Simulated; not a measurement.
# Pd2CeGa3, PBE +U: a self-consistent calculation at fixed positions

Program: an electronic-structure code (development build), plane waves with its own PAW datasets. The cell is strained, with displaced atoms. It was generated, and needn't be a real material.

## Input

Lengths are in Å, energies in eV and positions fractional. Keys for the starting density, mixing and convergence are left out.

```yaml
crystal:
  lattice:
    - [5.435092, -0.098324, 0.135211]
    - [-2.802697, 4.76408, -0.117171]
    - [0.10658, -0.045114, 4.342324]
  atoms:
    - { symbol: Pd, position: [0.335662, 0.666069, 0.996186] }
    - { symbol: Pd, position: [0.65045, 0.316047, 0.000189] }
    - { symbol: Ce, position: [0.998364, 4.1e-05, 0.043695] }
    - { symbol: Ga, position: [0.49907, 0.005263, 0.492585] }
    - { symbol: Ga, position: [0.500415, 0.51282, 0.506125] }
    - { symbol: Ga, position: [0.985914, 0.504668, 0.497516] }
kpoints:
  mp_grid: { grid: [4, 4, 4], shift: [0.5, 0.5, 0.5] }
magnetization:
  spin_polarized: true
scf:
  occupations: { method: cold, width: 0.0586 }
hamiltonian:
  pseudopotentials: { kind: paw }
  xc: pbe
  hubbard:
    projectors: all-electron-ortho-atomic
    sites: [{ species: Ce, l: f, u_eff: 7.42 }]
basis:
  ecutwfc: 420
```

## Result

- Free energy: -31873.8386 eV per cell, -5312.3064 eV per atom (its zero depends on the PAW datasets)
- Energy extrapolated to zero smearing: -31873.8387 eV per cell
- Valence electrons: 87
- k-points at the start of the run: 32
- Spin: collinear
- Total spin moment of the cell: about 1.0 μB

Electrons near each atom are the smooth valence density's integral over a sphere (radii in Å: Pd 1.40, Ce 1.40, Ga 1.40). The spheres may overlap, only waves up to 11 Å⁻¹ are summed, and the values aren't ionic charges. The spin moments are the program's own, from other spheres that don't overlap.

| Atom | Electrons | Spin moment, μB |
|---|---|---|
| Pd 1 | 17.39 | 0.00 |
| Pd 2 | 17.41 | 0.00 |
| Ce 3 | 9.25 | 1.00 |
| Ga 4 | 12.18 | 0.00 |
| Ga 5 | 12.14 | 0.00 |
| Ga 6 | 12.17 | 0.00 |

Eigenvalues of the Hubbard occupation matrices (spin up; spin down):

- Ce 3 4f: 0.00 0.00 0.00 0.00 0.01 0.01 1.00; 0.00 0.00 0.00 0.00 0.00 0.01 0.01

Long-wave Fourier components of the smooth valence density, as its integral over the cell times exp(-iG·r), in electrons:

| h k l | d, Å | Re | Im |
|---|---|---|---|
| 1 -1 0 | 4.777 | -18.0 | -0.60 |
| 0 1 0 | 4.712 | -16.7 | 0.08 |
| 1 0 0 | 4.633 | -19.6 | 0.30 |
| 0 0 1 | 4.338 | 3.96 | -1.90 |
| 1 -1 1 | 3.299 | 1.87 | 0.34 |
| 0 1 -1 | 3.223 | 3.45 | 0.82 |
| 1 0 1 | 3.218 | 1.10 | -2.95 |
| 0 1 1 | 3.161 | 2.74 | -3.48 |
| 1 -1 -1 | 3.130 | 2.30 | 1.46 |
| 1 0 -1 | 3.117 | 0.43 | 0.19 |
| 1 -2 0 | 2.761 | 16.8 | -2.20 |
| 2 -1 0 | 2.714 | 16.6 | -1.29 |
| 1 1 0 | 2.678 | 15.9 | 1.16 |
| 2 -2 0 | 2.389 | 16.5 | 3.97 |

This state isn't known to be the ground state. An open f shell has many self-consistent states, and a run often ends in a higher one.
